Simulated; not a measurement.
# Te8Rb2Na2, PBE: a self-consistent calculation at fixed positions

Program: an electronic-structure code (development build), plane waves with its own PAW datasets. The cell is a known structure type with other elements put in, at an estimated volume. It was generated, and needn't be a real material.

## Input

Lengths are in Å, energies in eV and positions fractional. Keys for the starting density, mixing and convergence are left out.

```yaml
crystal:
  lattice:
    - [6.839944, 0.0, 0.0]
    - [0.0, 6.839944, 0.0]
    - [0.0, 0.0, 8.975701]
  atoms:
    - { symbol: Te, position: [0.60675, 0.10675, 0.29696] }
    - { symbol: Te, position: [0.39325, 0.60675, 0.29696] }
    - { symbol: Te, position: [0.89325, 0.39325, 0.29696] }
    - { symbol: Te, position: [0.10675, 0.89325, 0.29696] }
    - { symbol: Te, position: [0.60675, 0.39325, 0.70304] }
    - { symbol: Te, position: [0.39325, 0.89325, 0.70304] }
    - { symbol: Te, position: [0.89325, 0.10675, 0.70304] }
    - { symbol: Te, position: [0.10675, 0.60675, 0.70304] }
    - { symbol: Rb, position: [0.25, 0.25, 0.0] }
    - { symbol: Rb, position: [0.75, 0.75, 0.0] }
    - { symbol: Na, position: [0.25, 0.25, 0.5] }
    - { symbol: Na, position: [0.75, 0.75, 0.5] }
kpoints:
  mp_grid: { grid: [3, 3, 2], shift: [0.5, 0.5, 0.0] }
magnetization:
  spin_polarized: false
scf:
  occupations: { method: fermi_dirac }
  lower_state_search: "off"
hamiltonian:
  pseudopotentials: { kind: paw }
  xc: pbe
basis:
  ecutwfc: 420
```

## Result

- Free energy: -65352.4464 eV per cell, -5446.0372 eV per atom (its zero depends on the PAW datasets)
- Energy extrapolated to zero smearing: -65352.2822 eV per cell
- Valence electrons: 164
- k-points at the start of the run: 6
- Spin: not polarised

Electrons near each atom are the smooth valence density's integral over a sphere (radii in Å: Te 1.40, Rb 1.40, Na 1.40). The spheres may overlap, only waves up to 11 Å⁻¹ are summed, and the values aren't ionic charges.

| Atom | Electrons |
|---|---|
| Te 1 | 14.03 |
| Te 2 | 14.03 |
| Te 3 | 14.03 |
| Te 4 | 14.03 |
| Te 5 | 14.03 |
| Te 6 | 14.03 |
| Te 7 | 14.03 |
| Te 8 | 14.03 |
| Rb 9 | 7.46 |
| Rb 10 | 7.46 |
| Na 11 | 8.29 |
| Na 12 | 8.29 |

Long-wave Fourier components of the smooth valence density, as its integral over the cell times exp(-iG·r), in electrons:

| h k l | d, Å | Re | Im |
|---|---|---|---|
| 0 0 1 | 8.976 | -35.8 | 0.00 |
| 1 1 0 | 4.837 | 11.0 | 0.00 |
| 1 -1 0 | 4.837 | -11.0 | 0.00 |
| 0 0 2 | 4.488 | -54.2 | 0.00 |
| 1 1 1 | 4.258 | -7.43 | 0.00 |
| 1 1 -1 | 4.258 | -7.43 | 0.00 |
| 1 -1 1 | 4.258 | 7.43 | 0.00 |
| 1 -1 -1 | 4.258 | 7.43 | 0.00 |
| 0 2 0 | 3.420 | -4.70 | 0.00 |
| 2 0 0 | 3.420 | -4.70 | 0.00 |
| 1 1 2 | 3.290 | -48.8 | 0.00 |
| 1 1 -2 | 3.290 | -48.8 | 0.00 |
| 1 -1 2 | 3.290 | 48.8 | 0.00 |
| 1 -1 -2 | 3.290 | 48.8 | 0.00 |

This state isn't known to be the ground state.
